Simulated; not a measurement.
# Ag2Al2S4, a composed functional: a self-consistent calculation at fixed positions

Program: an electronic-structure code (development build), plane waves with its own PAW datasets. The cell is a known structure type with other elements put in, at an estimated volume, with no exact symmetry. It was generated, and needn't be a real material.

## Input

Lengths are in Å, energies in eV and positions fractional. Keys for the starting density, mixing and convergence are left out.

```yaml
crystal:
  lattice:
    - [0.01684487, 5.47829142, 6.937e-05]
    - [5.48063029, 0.01684487, 0.07473606]
    - [2.68141607, 2.7475062, -4.83824172]
  atoms:
    - { symbol: Ag, position: [0.99608, 0.018485, 0.992851] }
    - { symbol: Ag, position: [0.743712, 0.263922, 0.50175] }
    - { symbol: Al, position: [0.497496, 0.483805, 0.000844] }
    - { symbol: Al, position: [0.244546, 0.752406, 0.492041] }
    - { symbol: S, position: [0.379548, 0.408082, 0.755897] }
    - { symbol: S, position: [0.558383, 0.12903, 0.259255] }
    - { symbol: S, position: [0.897476, 0.820348, 0.724784] }
    - { symbol: S, position: [0.191917, 0.612756, 0.252768] }
kpoints:
  mp_grid: { grid: [4, 4, 4], shift: [0.0, 0.0, 0.5] }
magnetization:
  spin_polarized: false
scf:
  occupations: { method: fermi_dirac }
  lower_state_search: "off"
hamiltonian:
  pseudopotentials: { kind: paw }
  xc: { exchange: { b88: 0.47, rpbe: 0.53 }, correlation: pbe }
basis:
  ecutwfc: 420
```

## Result

- Free energy: -19912.7690 eV per cell, -2489.0961 eV per atom (its zero depends on the PAW datasets)
- Energy extrapolated to zero smearing: -19912.7690 eV per cell
- Valence electrons: 68
- k-points at the start of the run: 32
- Spin: not polarised

Electrons near each atom are the smooth valence density's integral over a sphere (radii in Å: Ag 1.40, Al 1.40, S 1.32). The spheres may overlap, only waves up to 11 Å⁻¹ are summed, and the values aren't ionic charges.

| Atom | Electrons |
|---|---|
| Ag 1 | 18.12 |
| Ag 2 | 18.22 |
| Al 3 | 3.20 |
| Al 4 | 3.32 |
| S 5 | 5.77 |
| S 6 | 5.74 |
| S 7 | 5.70 |
| S 8 | 5.74 |

Long-wave Fourier components of the smooth valence density, as the integral over the cell of the density times exp(-iG·r), in electrons:

| h k l | d, Å | Re | Im |
|---|---|---|---|
| 0 0 1 | 4.874 | -0.88 | 0.76 |
| 0 1 0 | 4.833 | 10.9 | -15.2 |
| 1 0 1 | 4.776 | 12.1 | -11.1 |
| 1 0 0 | 4.776 | 11.7 | 11.9 |
| 0 1 1 | 4.721 | 13.6 | 11.0 |
| 1 1 1 | 3.886 | -0.05 | -0.17 |
| 1 -1 0 | 3.862 | 0.29 | -0.88 |
| 1 1 0 | 3.068 | 26.7 | 8.98 |
| 1 -1 1 | 3.056 | 27.2 | 14.2 |
| 1 1 2 | 3.010 | 26.5 | -10.8 |
| 1 -1 -1 | 2.999 | 25.0 | -6.50 |
| 0 1 -1 | 2.829 | 13.2 | 10.2 |
| 1 0 2 | 2.795 | 13.3 | 13.7 |
| 1 0 -1 | 2.795 | 13.2 | -13.8 |

This state isn't known to be the ground state.
